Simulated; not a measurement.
# HgTiO3, PBE with spin-orbit coupling: a self-consistent calculation at fixed positions

Program: an electronic-structure code (development build), plane waves with its own PAW datasets. The cell is a known structure type with other elements put in, then strained and with its atoms displaced. It was generated, and needn't be a real material.

## Input

Lengths are in Å, energies in eV and positions fractional. Keys for the starting density, mixing and convergence are left out.

```yaml
crystal:
  lattice:
    - [3.775668, 0.002512, -0.000308]
    - [0.002512, 3.787268, -0.024915]
    - [-0.000308, -0.024915, 3.75466]
  atoms:
    - { symbol: Hg, position: [0.033439, 0.0228, 0.003513] }
    - { symbol: Ti, position: [0.491171, 0.495791, 0.489301], spin: 1, spin_axis: [-8.0e-05, -0.00664, 0.99998] }
    - { symbol: O, position: [0.994456, 0.983655, 0.496601] }
    - { symbol: O, position: [0.492037, 0.009409, 0.994332] }
    - { symbol: O, position: [0.992077, 0.495206, 0.003905] }
kpoints:
  mp_grid: { grid: [5, 5, 5], shift: [0.0, 0.5, 0.5] }
magnetization:
  noncollinear: true
  spin_orbit: true
scf:
  occupations: { method: fermi_dirac }
hamiltonian:
  pseudopotentials: { kind: paw_fr }
  xc: pbe
basis:
  ecutwfc: 420
```

## Result

- Free energy: -18044.7388 eV per cell, -3608.9478 eV per atom (its zero depends on the PAW datasets)
- Energy extrapolated to zero smearing: -18044.6676 eV per cell
- Valence electrons: 50
- k-points at the start of the run: 125
- Spin: spinor wavefunctions
- Total spin moment of the cell: about (0.0, 0.0, 1.7) μB

Electrons near each atom are the smooth valence density's integral over a sphere (radii in Å: Hg 1.40, Ti 1.40, O 0.95). The spheres may overlap, only waves up to 11 Å⁻¹ are summed, and the values aren't ionic charges. The spin moments are the program's own, under a smooth weight round each atom that overlaps its neighbours', so an atom can show some of a neighbour's spin and they needn't add up to the total.

| Atom | Electrons | Spin moment (x, y, z), μB |
|---|---|---|
| Hg 1 | 20.68 | 0.00, 0.00, -0.01 |
| Ti 2 | 10.38 | 0.00, -0.01, 1.40 |
| O 3 | 5.85 | 0.00, 0.00, 0.02 |
| O 4 | 5.94 | 0.00, 0.00, 0.01 |
| O 5 | 5.87 | 0.00, 0.00, 0.02 |

Long-wave Fourier components of the smooth valence density, as the integral over the cell of the density times exp(-iG·r), in electrons:

| h k l | d, Å | Re | Im |
|---|---|---|---|
| 0 1 0 | 3.787 | 10.9 | -2.20 |
| 1 0 0 | 3.776 | 10.7 | -3.27 |
| 0 0 1 | 3.754 | 11.0 | -0.94 |
| 0 1 -1 | 2.684 | 13.6 | -2.59 |
| 1 1 0 | 2.676 | 12.9 | -3.01 |
| 1 -1 0 | 2.672 | 13.6 | -1.36 |
| 1 0 -1 | 2.663 | 13.3 | -1.95 |
| 1 0 1 | 2.662 | 13.2 | -2.20 |
| 0 1 1 | 2.649 | 13.3 | -1.82 |
| 1 1 -1 | 2.189 | -7.21 | -3.55 |
| 1 -1 1 | 2.187 | -6.74 | -1.63 |
| 1 1 1 | 2.169 | -7.24 | -4.81 |
| 1 -1 -1 | 2.168 | -6.71 | -0.28 |
| 0 2 0 | 1.893 | 19.8 | -1.38 |

This state isn't known to be the ground state.
